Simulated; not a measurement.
# N6O12Cd2Rb2F, PBE: a self-consistent calculation at fixed positions

Program: an electronic-structure code (development build), plane waves with its own PAW datasets. The cell is a crystal's, with a point defect. It was generated, and needn't be a real material.

## Input

Lengths are in Å, energies in eV and positions fractional. Keys for the starting density, mixing and convergence are left out.

```yaml
crystal:
  lattice:
    - [7.713025, 4.600934, 6.393467]
    - [-3.70179, 2.171552, 3.097863]
    - [-0.034282, -4.23399, 2.978069]
  atoms:
    - { symbol: "N", position: [0.02071, 0.082713, 0.488453] }
    - { symbol: "N", position: [0.520698, 0.09535, 0.479789] }
    - { symbol: "N", position: [0.245904, 0.038758, 0.09034] }
    - { symbol: "N", position: [0.745944, 0.037636, 0.082612] }
    - { symbol: "N", position: [0.040446, 0.494027, 0.036609] }
    - { symbol: "N", position: [0.545564, 0.4728, 0.044853] }
    - { symbol: O, position: [0.430746, 0.002506, 0.606011] }
    - { symbol: O, position: [0.93393, 0.997878, 0.604532] }
    - { symbol: O, position: [0.310516, 0.873364, 0.997658] }
    - { symbol: O, position: [0.803496, 0.873593, 0.002916] }
    - { symbol: O, position: [0.001329, 0.610941, 0.865352] }
    - { symbol: O, position: [0.503842, 0.615694, 0.873969] }
    - { symbol: Cd, position: [0.009875, 0.023379, 0.022633] }
    - { symbol: Cd, position: [0.510165, 0.020774, 0.015517] }
    - { symbol: O, position: [0.126692, 0.06765, 0.5876] }
    - { symbol: O, position: [0.621443, 0.07699, 0.581201] }
    - { symbol: O, position: [0.282937, 0.244959, 0.068222] }
    - { symbol: O, position: [0.786045, 0.250532, 0.078222] }
    - { symbol: O, position: [0.034444, 0.572898, 0.251786] }
    - { symbol: O, position: [0.536379, 0.570579, 0.261] }
    - { symbol: Rb, position: [0.283789, 0.556576, 0.55897] }
    - { symbol: Rb, position: [0.777202, 0.551008, 0.552343] }
    - { symbol: F, position: [0.882686, 0.604537, 0.066132] }
kpoints:
  mp_grid: { grid: [2, 4, 4], shift: [0.5, 0.5, 0.0] }
magnetization:
  spin_polarized: false
scf:
  occupations: { method: fermi_dirac }
  lower_state_search: "off"
hamiltonian:
  pseudopotentials: { kind: paw }
  xc: pbe
total_charge: -1
basis:
  ecutwfc: 420
```

## Result

- Free energy: -32931.3834 eV per cell, -1431.7993 eV per atom (its zero depends on the PAW datasets)
- Energy extrapolated to zero smearing: -32931.3176 eV per cell
- Valence electrons: 168
- k-points at the start of the run: 16
- Spin: not polarised

Electrons near each atom are the smooth valence density's integral over a sphere (radii in Å: N 1.02, O 0.95, Cd 1.40, Rb 1.40, F 0.96). The spheres may overlap, only waves up to 11 Å⁻¹ are summed, and the values aren't ionic charges.

| Atom | Electrons |
|---|---|
| N 1 | 6.08 |
| N 2 | 6.01 |
| N 3 | 6.46 |
| N 4 | 6.65 |
| N 5 | 6.76 |
| N 6 | 6.15 |
| O 7 | 5.91 |
| O 8 | 6.03 |
| O 9 | 6.07 |
| O 10 | 6.30 |
| O 11 | 6.26 |
| O 12 | 6.03 |
| Cd 13 | 18.66 |
| Cd 14 | 18.69 |
| O 15 | 5.92 |
| O 16 | 6.01 |
| O 17 | 6.14 |
| O 18 | 6.06 |
| O 19 | 6.12 |
| O 20 | 5.99 |
| Rb 21 | 7.47 |
| Rb 22 | 7.48 |
| F 23 | 6.88 |

Long-wave Fourier components of the smooth valence density, as its integral over the cell times exp(-iG·r), in electrons:

| h k l | d, Å | Re | Im |
|---|---|---|---|
| 1 0 0 | 11.021 | 4.64 | 4.92 |
| 2 0 0 | 5.511 | 39.5 | 4.08 |
| 0 1 0 | 5.292 | 33.6 | 0.02 |
| 0 0 1 | 5.176 | 44.1 | -5.36 |
| 1 1 0 | 4.811 | -6.06 | -0.92 |
| 1 -1 0 | 4.731 | -1.51 | -7.52 |
| 1 0 -1 | 4.708 | 1.96 | 6.52 |
| 1 0 1 | 4.663 | 7.18 | 1.71 |
| 2 1 0 | 3.858 | 7.59 | 0.55 |
| 2 0 -1 | 3.796 | 21.1 | 8.05 |
| 2 -1 0 | 3.777 | 27.4 | -7.47 |
| 2 0 1 | 3.749 | 15.5 | 9.06 |
| 0 1 1 | 3.712 | 10.2 | 9.75 |
| 0 1 -1 | 3.689 | 19.3 | -2.71 |

This state isn't known to be the ground state.
